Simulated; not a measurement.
# As6Sn2, r2SCAN: a self-consistent calculation at fixed positions

Program: an electronic-structure code (development build), plane waves with its own PAW datasets. The cell is a known structure type with other elements put in, then strained and with its atoms displaced. It was generated, and needn't be a real material.

## Input

Lengths are in Å, energies in eV and positions fractional. Keys for the starting density, mixing and convergence are left out.

```yaml
crystal:
  lattice:
    - [3.775863, 2.175917, 3.582409]
    - [-3.780289, 2.17742, 3.586156]
    - [-0.000912, -4.358126, 3.587194]
  atoms:
    - { symbol: As, position: [0.796017, 0.257819, 0.808277] }
    - { symbol: As, position: [0.803416, 0.794541, 0.256981] }
    - { symbol: As, position: [0.248015, 0.788293, 0.793689] }
    - { symbol: As, position: [0.202777, 0.747771, 0.199223] }
    - { symbol: As, position: [0.740423, 0.216328, 0.213164] }
    - { symbol: As, position: [0.206842, 0.210425, 0.749491] }
    - { symbol: Sn, position: [0.254664, 0.272722, 0.252842] }
    - { symbol: Sn, position: [0.748691, 0.739572, 0.733713] }
kpoints:
  mp_grid: { grid: [3, 3, 3], shift: [0.0, 0.0, 0.0] }
magnetization:
  spin_polarized: false
scf:
  occupations: { method: gaussian, width: 0.125 }
  lower_state_search: "off"
hamiltonian:
  pseudopotentials: { kind: paw }
  xc: r2scan
basis:
  ecutwfc: 500
```

## Result

- Free energy: -41263.9023 eV per cell, -5157.9878 eV per atom (its zero depends on the PAW datasets)
- Energy extrapolated to zero smearing: -41263.8869 eV per cell
- Valence electrons: 118
- k-points at the start of the run: 14
- Spin: not polarised

Electrons near each atom are the smooth valence density's integral over a sphere (radii in Å: As 1.40, Sn 1.40). The spheres may overlap, only waves up to 11 Å⁻¹ are summed, and the values aren't ionic charges.

| Atom | Electrons |
|---|---|
| As 1 | 14.35 |
| As 2 | 14.34 |
| As 3 | 14.28 |
| As 4 | 14.42 |
| As 5 | 14.30 |
| As 6 | 14.26 |
| Sn 7 | 12.24 |
| Sn 8 | 12.23 |

Long-wave Fourier components of the smooth valence density, as its integral over the cell times exp(-iG·r), in electrons:

| h k l | d, Å | Re | Im |
|---|---|---|---|
| 0 1 0 | 5.591 | 9.49 | -0.09 |
| 0 0 1 | 5.587 | 13.3 | -0.40 |
| 1 0 0 | 5.585 | 14.3 | -0.24 |
| 0 1 1 | 4.157 | 3.76 | -1.03 |
| 1 0 1 | 4.154 | 5.95 | -1.11 |
| 1 1 0 | 4.151 | 5.38 | 2.12 |
| 1 -1 0 | 3.778 | -2.37 | -1.44 |
| 0 1 -1 | 3.775 | -1.89 | -1.61 |
| 1 0 -1 | 3.773 | -2.09 | -1.39 |
| 1 1 1 | 3.585 | 40.1 | -1.37 |
| 1 -1 -1 | 3.130 | -12.9 | -0.71 |
| 1 -1 1 | 3.129 | -13.7 | 0.07 |
| 1 1 -1 | 3.126 | -11.3 | 0.38 |
| 0 2 0 | 2.795 | -67.9 | 2.84 |

This state isn't known to be the ground state.
